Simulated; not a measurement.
# Cr2Te2, ωPBEh: a self-consistent calculation at fixed positions

Program: an electronic-structure code (development build), plane waves with its own PAW datasets. The cell is strained, with displaced atoms. It was generated, and needn't be a real material.

## Input

Lengths are in Å, energies in eV and positions fractional. Keys for the starting density, mixing and convergence are left out.

```yaml
crystal:
  lattice:
    - [3.865944, -0.011727, -0.007225]
    - [-1.943128, 3.315704, 0.010937]
    - [-0.011056, 0.012943, 5.796516]
  atoms:
    - { symbol: Cr, position: [0.013003, 0.010763, 0.009361], spin: 3.0 }
    - { symbol: Cr, position: [0.011858, 0.011428, 0.506695], spin: 3.0 }
    - { symbol: Te, position: [0.314929, 0.654804, 0.260176] }
    - { symbol: Te, position: [0.667451, 0.337804, 0.753197] }
kpoints:
  mp_grid: { grid: [3, 3, 2], shift: [0, 0, 0] }
magnetization:
  spin_polarized: true
scf:
  occupations: { method: fermi_dirac, width: 0.0678 }
hamiltonian:
  pseudopotentials: { kind: paw }
  xc: wpbeh
basis:
  ecutwfc: 420
```

## Result

The hybrid ran on the mesh above. Its free energy and density were then corrected to a 5×5×3 mesh, by adding the change that a PBE run showed between the two meshes.

- Free energy: -20716.7725 eV per cell, -5179.1931 eV per atom (its zero depends on the PAW datasets)
- Valence electrons: 60
- k-points at the start of the run: 10
- Spin: collinear
- Total spin moment of the cell: about 7.6 μB

Electrons near each atom are the smooth valence density's integral over a sphere (radii in Å: Cr 1.40, Te 1.40). The spheres may overlap, only waves up to 11 Å⁻¹ are summed, and the values aren't ionic charges. The spin moments are the program's own, from other spheres that don't overlap.

| Atom | Electrons | Spin moment, μB |
|---|---|---|
| Cr 1 | 13.49 | 3.45 |
| Cr 2 | 13.55 | 3.34 |
| Te 3 | 14.46 | -0.12 |
| Te 4 | 14.45 | -0.12 |

Long-wave Fourier components of the smooth valence density, as its integral over the cell times exp(-iG·r), in electrons:

| h k l | d, Å | Re | Im |
|---|---|---|---|
| 0 0 1 | 5.796 | -0.60 | -0.18 |
| 1 -1 0 | 3.347 | 9.75 | -0.51 |
| 1 0 0 | 3.329 | 10.9 | -2.10 |
| 0 1 0 | 3.310 | 8.94 | -1.67 |
| 1 -1 -1 | 2.905 | -15.5 | -1.09 |
| 0 0 2 | 2.898 | 0.13 | -0.33 |
| 1 -1 1 | 2.892 | 15.9 | -0.43 |
| 1 0 -1 | 2.888 | 16.4 | 1.70 |
| 1 0 1 | 2.886 | -16.1 | -0.44 |
| 0 1 1 | 2.880 | 15.5 | -0.41 |
| 0 1 -1 | 2.869 | -14.9 | -0.79 |
| 1 -1 -2 | 2.197 | 21.9 | 2.21 |
| 1 0 -2 | 2.187 | 20.0 | 1.07 |
| 0 1 2 | 2.185 | 21.2 | -2.90 |

This state isn't known to be the ground state.
